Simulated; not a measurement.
# Lu2Sr2Cu2S6, a composed functional: a self-consistent calculation at fixed positions

Program: an electronic-structure code (development build), plane waves with its own PAW datasets. The cell matches entry 2021612 of the Crystallography Open Database, at 0.985 times its volume per atom.

## Input

Lengths are in Å, energies in eV and positions fractional. Keys for the starting density, mixing and convergence are left out.

```yaml
crystal:
  lattice:
    - [1.94592009, 6.44341237, 0.0]
    - [1.94592009, -6.44341237, 0.0]
    - [0.0, 0.0, -9.97140752]
  atoms:
    - { symbol: Lu, position: [0.0, 0.0, 0.0] }
    - { symbol: Lu, position: [0.0, 0.0, 0.5] }
    - { symbol: Sr, position: [0.74784, 0.25216, 0.75] }
    - { symbol: Sr, position: [0.25216, 0.74784, 0.25] }
    - { symbol: Cu, position: [0.47066, 0.52934, 0.75] }
    - { symbol: Cu, position: [0.52934, 0.47066, 0.25] }
    - { symbol: S, position: [0.36458, 0.63542, 0.9363] }
    - { symbol: S, position: [0.63542, 0.36458, 0.4363] }
    - { symbol: S, position: [0.63542, 0.36458, 0.0637] }
    - { symbol: S, position: [0.36458, 0.63542, 0.5637] }
    - { symbol: S, position: [0.0758, 0.9242, 0.75] }
    - { symbol: S, position: [0.9242, 0.0758, 0.25] }
kpoints:
  mp_grid: { grid: [5, 5, 2], shift: [0.0, 0.0, 0.0] }
magnetization:
  spin_polarized: false
scf:
  occupations: { method: fermi_dirac }
  lower_state_search: "off"
hamiltonian:
  pseudopotentials: { kind: paw }
  xc: { exchange: { b88: 0.35, rpw86: 0.65 }, correlation: pbe }
basis:
  ecutwfc: 420
```

## Result

- Free energy: -55515.4587 eV per cell, -4626.2882 eV per atom (its zero depends on the PAW datasets)
- Energy extrapolated to zero smearing: -55515.4586 eV per cell
- Valence electrons: 144
- k-points at the start of the run: 18
- Spin: not polarised

Electrons near each atom are the smooth valence density's integral over a sphere (radii in Å: Lu 1.40, Sr 1.40, Cu 1.40, S 1.32). The spheres may overlap, only waves up to 11 Å⁻¹ are summed, and the values aren't ionic charges.

| Atom | Electrons |
|---|---|
| Lu 1 | 22.95 |
| Lu 2 | 22.95 |
| Sr 3 | 8.00 |
| Sr 4 | 8.00 |
| Cu 5 | 18.83 |
| Cu 6 | 18.83 |
| S 7 | 5.46 |
| S 8 | 5.46 |
| S 9 | 5.46 |
| S 10 | 5.46 |
| S 11 | 5.55 |
| S 12 | 5.55 |

Long-wave Fourier components of the smooth valence density, as its integral over the cell times exp(-iG·r), in electrons:

| h k l | d, Å | Re | Im |
|---|---|---|---|
| 1 -1 0 | 6.443 | 65.3 | 0.00 |
| 1 -1 1 | 5.412 | -11.7 | 0.00 |
| 1 -1 -1 | 5.412 | 11.7 | 0.00 |
| 0 0 2 | 4.986 | -2.20 | 0.00 |
| 1 -1 2 | 3.943 | 15.4 | 0.00 |
| 1 -1 -2 | 3.943 | 15.4 | 0.00 |
| 0 1 0 | 3.726 | 3.79 | 0.00 |
| 1 0 0 | 3.726 | 3.79 | 0.00 |
| 0 1 1 | 3.490 | -1.92 | 0.00 |
| 0 1 -1 | 3.490 | 1.92 | 0.00 |
| 1 0 1 | 3.490 | 1.92 | 0.00 |
| 1 0 -1 | 3.490 | -1.92 | 0.00 |
| 2 -2 0 | 3.222 | 54.2 | 0.00 |
| 2 -2 1 | 3.066 | -13.9 | 0.00 |

This state isn't known to be the ground state.
